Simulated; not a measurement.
# Ca2S2, r2SCAN: a self-consistent calculation at fixed positions

Program: an electronic-structure code (development build), plane waves with its own PAW datasets. The cell is strained, with displaced atoms. It was generated, and needn't be a real material.

## Input

Lengths are in Å, energies in eV and positions fractional. Keys for the starting density, mixing and convergence are left out.

```yaml
crystal:
  lattice:
    - [-2.902082, -0.019401, 2.871171]
    - [3.000315, -0.047055, 2.969404]
    - [-0.027654, 5.829015, -0.066456]
  atoms:
    - { symbol: Ca, position: [0.994664, 0.008418, 0.992732] }
    - { symbol: Ca, position: [0.507442, 0.511167, 0.489641] }
    - { symbol: S, position: [0.000994, 0.026783, 0.495308] }
    - { symbol: S, position: [0.508699, 0.474548, 0.016536] }
kpoints:
  mp_grid: { grid: [5, 4, 3], shift: [0.0, 0.0, 0.5] }
magnetization:
  spin_polarized: false
scf:
  occupations: { method: fermi_dirac }
  lower_state_search: "off"
hamiltonian:
  pseudopotentials: { kind: paw }
  xc: r2scan
basis:
  ecutwfc: 500
```

## Result

- Free energy: -5464.5933 eV per cell, -1366.1483 eV per atom (its zero depends on the PAW datasets)
- Energy extrapolated to zero smearing: -5464.5933 eV per cell
- Valence electrons: 32
- k-points at the start of the run: 31
- Spin: not polarised

Electrons near each atom are the smooth valence density's integral over a sphere (radii in Å: Ca 1.40, S 1.32). The spheres may overlap, only waves up to 11 Å⁻¹ are summed, and the values aren't ionic charges.

| Atom | Electrons |
|---|---|
| Ca 1 | 8.36 |
| Ca 2 | 8.37 |
| S 3 | 5.37 |
| S 4 | 5.38 |

Long-wave Fourier components of the smooth valence density, as the integral over the cell of the density times exp(-iG·r), in electrons:

| h k l | d, Å | Re | Im |
|---|---|---|---|
| 0 0 1 | 5.828 | -0.02 | -0.84 |
| 0 1 0 | 4.220 | 0.00 | -1.27 |
| 1 0 0 | 4.082 | 0.01 | 0.76 |
| 0 1 -1 | 3.455 | 5.76 | -1.69 |
| 0 1 1 | 3.382 | 5.74 | 0.20 |
| 1 0 -1 | 3.359 | 5.68 | -0.81 |
| 1 0 1 | 3.328 | 5.76 | 1.04 |
| 1 -1 0 | 2.950 | 16.2 | 0.46 |
| 1 1 0 | 2.918 | 16.0 | -0.92 |
| 0 0 2 | 2.914 | 15.9 | 0.81 |
| 1 -1 1 | 2.641 | -0.09 | -0.83 |
| 1 1 -1 | 2.633 | 0.07 | 1.42 |
| 1 -1 -1 | 2.623 | 0.01 | -0.09 |
| 1 1 1 | 2.586 | 0.03 | 0.67 |

This state isn't known to be the ground state.
